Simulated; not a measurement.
# CdOs3N, PBE: a self-consistent calculation at fixed positions

Program: an electronic-structure code (development build), plane waves with its own PAW datasets. The cell is a known structure type with other elements put in, then strained and with its atoms displaced. It was generated, and needn't be a real material.

## Input

Lengths are in Å, energies in eV and positions fractional. Keys for the starting density, mixing and convergence are left out.

```yaml
crystal:
  lattice:
    - [3.997803, -0.013446, -0.006732]
    - [-0.013446, 4.015054, -0.000251]
    - [-0.006732, -0.000251, 3.976743]
  atoms:
    - { symbol: Cd, position: [0.012428, 0.99513, 0.009881] }
    - { symbol: Os, position: [0.994377, 0.445043, 0.491126] }
    - { symbol: Os, position: [0.531146, 0.997195, 0.51585] }
    - { symbol: Os, position: [0.520281, 0.47005, 0.99534] }
    - { symbol: "N", position: [0.529823, 0.501056, 0.453545] }
kpoints:
  mp_grid: { grid: [5, 5, 5], shift: [0.5, 0.0, 0.0] }
magnetization:
  spin_polarized: false
scf:
  occupations: { method: fermi_dirac }
  lower_state_search: "off"
hamiltonian:
  pseudopotentials: { kind: paw }
  xc: pbe
basis:
  ecutwfc: 420
```

## Result

- Free energy: -42787.2084 eV per cell, -8557.4417 eV per atom (its zero depends on the PAW datasets)
- Energy extrapolated to zero smearing: -42787.1467 eV per cell
- Valence electrons: 73
- k-points at the start of the run: 63
- Spin: not polarised

Electrons near each atom are the smooth valence density's integral over a sphere (radii in Å: Cd 1.40, Os 1.40, N 1.02). The spheres may overlap, only waves up to 11 Å⁻¹ are summed, and the values aren't ionic charges.

| Atom | Electrons |
|---|---|
| Cd 1 | 19.23 |
| Os 2 | 15.42 |
| Os 3 | 15.32 |
| Os 4 | 15.47 |
| N 5 | 5.60 |

Long-wave Fourier components of the smooth valence density, as its integral over the cell times exp(-iG·r), in electrons:

| h k l | d, Å | Re | Im |
|---|---|---|---|
| 0 1 0 | 4.015 | 1.37 | -5.36 |
| 1 0 0 | 3.998 | 0.84 | 3.62 |
| 0 0 1 | 3.977 | 0.72 | -1.25 |
| 1 -1 0 | 2.842 | 7.46 | -0.21 |
| 0 1 -1 | 2.826 | 7.00 | 0.34 |
| 0 1 1 | 2.825 | 6.80 | 2.70 |
| 1 0 -1 | 2.824 | 7.09 | -1.00 |
| 1 1 0 | 2.823 | 8.05 | -2.39 |
| 1 0 1 | 2.815 | 6.94 | -3.91 |
| 1 -1 -1 | 2.315 | 27.3 | -4.59 |
| 1 -1 1 | 2.310 | 26.9 | -7.63 |
| 1 1 -1 | 2.305 | 27.7 | 3.19 |
| 1 1 1 | 2.300 | 26.7 | 0.12 |
| 0 2 0 | 2.007 | 25.3 | 5.78 |

This state isn't known to be the ground state.
